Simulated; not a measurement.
# Li, a composed functional: a self-consistent calculation at fixed positions

Program: an electronic-structure code (development build), plane waves with its own PAW datasets. The system is an isolated atom, molecule or cluster in a periodic box.

## Input

Lengths are in Å, energies in eV and positions fractional. Keys for the starting density, mixing and convergence are left out.

```yaml
crystal:
  lattice:
    - [11.943018, 0.0, 0.0]
    - [0.0, 10.626624, 0.0]
    - [0.0, 0.0, 11.803889]
  atoms:
    - { symbol: Li, position: [0.238145, 0.589839, 0.814813] }
kpoints:
  mp_grid: { grid: [1, 1, 1], shift: [0.0, 0.0, 0.0] }
magnetization:
  spin_polarized: false
scf:
  occupations: { method: fermi_dirac }
  lower_state_search: "off"
hamiltonian:
  pseudopotentials: { kind: paw }
  xc: { exchange: pbe, correlation: lda }
basis:
  ecutwfc: 420
```

## Result

- Free energy: -205.7761 eV per cell, -205.7761 eV per atom (its zero depends on the PAW datasets)
- Energy extrapolated to zero smearing: -205.7067 eV per cell
- Valence electrons: 3
- k-points at the start of the run: 1
- Spin: not polarised

Electrons near each atom are the smooth valence density's integral over a sphere (radii in Å: Li 1.40). The spheres may overlap, only waves up to 11 Å⁻¹ are summed, and the values aren't ionic charges.

| Atom | Electrons |
|---|---|
| Li 1 | 2.22 |

Long-wave Fourier components of the smooth valence density, as its integral over the cell times exp(-iG·r), in electrons:

| h k l | d, Å | Re | Im |
|---|---|---|---|
| 1 0 0 | 11.943 | 0.21 | -2.77 |
| 0 0 1 | 11.804 | 1.10 | 2.55 |
| 0 1 0 | 10.627 | -2.30 | 1.46 |
| 1 0 1 | 8.395 | 2.46 | -0.85 |
| 1 0 -1 | 8.395 | -2.30 | -1.21 |
| 1 1 0 | 7.939 | 1.21 | 2.26 |
| 1 -1 0 | 7.939 | -1.53 | 2.06 |
| 0 1 1 | 7.898 | -2.11 | -1.44 |
| 0 1 -1 | 7.898 | 0.40 | 2.53 |
| 1 1 1 | 6.588 | -1.52 | 1.90 |
| 1 1 -1 | 6.588 | 2.42 | -0.20 |
| 1 -1 1 | 6.588 | -2.36 | -0.56 |
| 1 -1 -1 | 6.588 | 1.22 | 2.10 |
| 2 0 0 | 5.971 | -2.33 | -0.35 |

This state isn't known to be the ground state.
